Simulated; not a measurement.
# PbTiO3, a composed functional: a self-consistent calculation at fixed positions

Program: an electronic-structure code (development build), plane waves with its own PAW datasets. The cell matches entry 9011190 of the Crystallography Open Database, at 1.022 times its volume per atom.

## Input

Lengths are in Å, energies in eV and positions fractional. Keys for the starting density, mixing and convergence are left out.

```yaml
crystal:
  lattice:
    - [3.92397746, 0.0, 0.0]
    - [0.0, 3.92397746, 0.0]
    - [0.0, 0.0, 4.20203081]
  atoms:
    - { symbol: Pb, position: [0.0, 0.0, 0.0] }
    - { symbol: Ti, position: [0.5, 0.5, 0.54] }
    - { symbol: O, position: [0.5, 0.5, 0.118] }
    - { symbol: O, position: [0.5, 0.0, 0.621] }
    - { symbol: O, position: [0.0, 0.5, 0.621] }
kpoints:
  mp_grid: { grid: [5, 5, 4], shift: [0.5, 0.5, 0.0] }
magnetization:
  spin_polarized: false
scf:
  occupations: { method: fermi_dirac }
  lower_state_search: "off"
hamiltonian:
  pseudopotentials: { kind: paw }
  xc: { exchange: b88, correlation: lda }
basis:
  ecutwfc: 420
```

## Result

- Free energy: -16309.1148 eV per cell, -3261.8230 eV per atom (its zero depends on the PAW datasets)
- Energy extrapolated to zero smearing: -16309.1148 eV per cell
- Valence electrons: 44
- k-points at the start of the run: 18
- Spin: not polarised

Electrons near each atom are the smooth valence density's integral over a sphere (radii in Å: Pb 1.40, Ti 1.40, O 0.95). The spheres may overlap, only waves up to 11 Å⁻¹ are summed, and the values aren't ionic charges.

| Atom | Electrons |
|---|---|
| Pb 1 | 11.84 |
| Ti 2 | 11.92 |
| O 3 | 5.73 |
| O 4 | 5.74 |
| O 5 | 5.74 |

Long-wave Fourier components of the smooth valence density, as its integral over the cell times exp(-iG·r), in electrons:

| h k l | d, Å | Re | Im |
|---|---|---|---|
| 0 0 1 | 4.202 | -2.62 | 5.85 |
| 0 1 0 | 3.924 | -4.37 | 0.00 |
| 1 0 0 | 3.924 | -4.37 | 0.00 |
| 0 1 1 | 2.868 | 10.6 | 1.24 |
| 0 1 -1 | 2.868 | 10.6 | -1.24 |
| 1 0 1 | 2.868 | 10.6 | 1.24 |
| 1 0 -1 | 2.868 | 10.6 | -1.24 |
| 1 1 0 | 2.775 | 9.29 | 0.00 |
| 1 -1 0 | 2.775 | 9.29 | 0.00 |
| 1 1 1 | 2.315 | 7.95 | -6.19 |
| 1 1 -1 | 2.315 | 7.95 | 6.19 |
| 1 -1 1 | 2.315 | 7.95 | -6.19 |
| 1 -1 -1 | 2.315 | 7.95 | 6.19 |
| 0 0 2 | 2.101 | 9.74 | -12.3 |

This state isn't known to be the ground state.
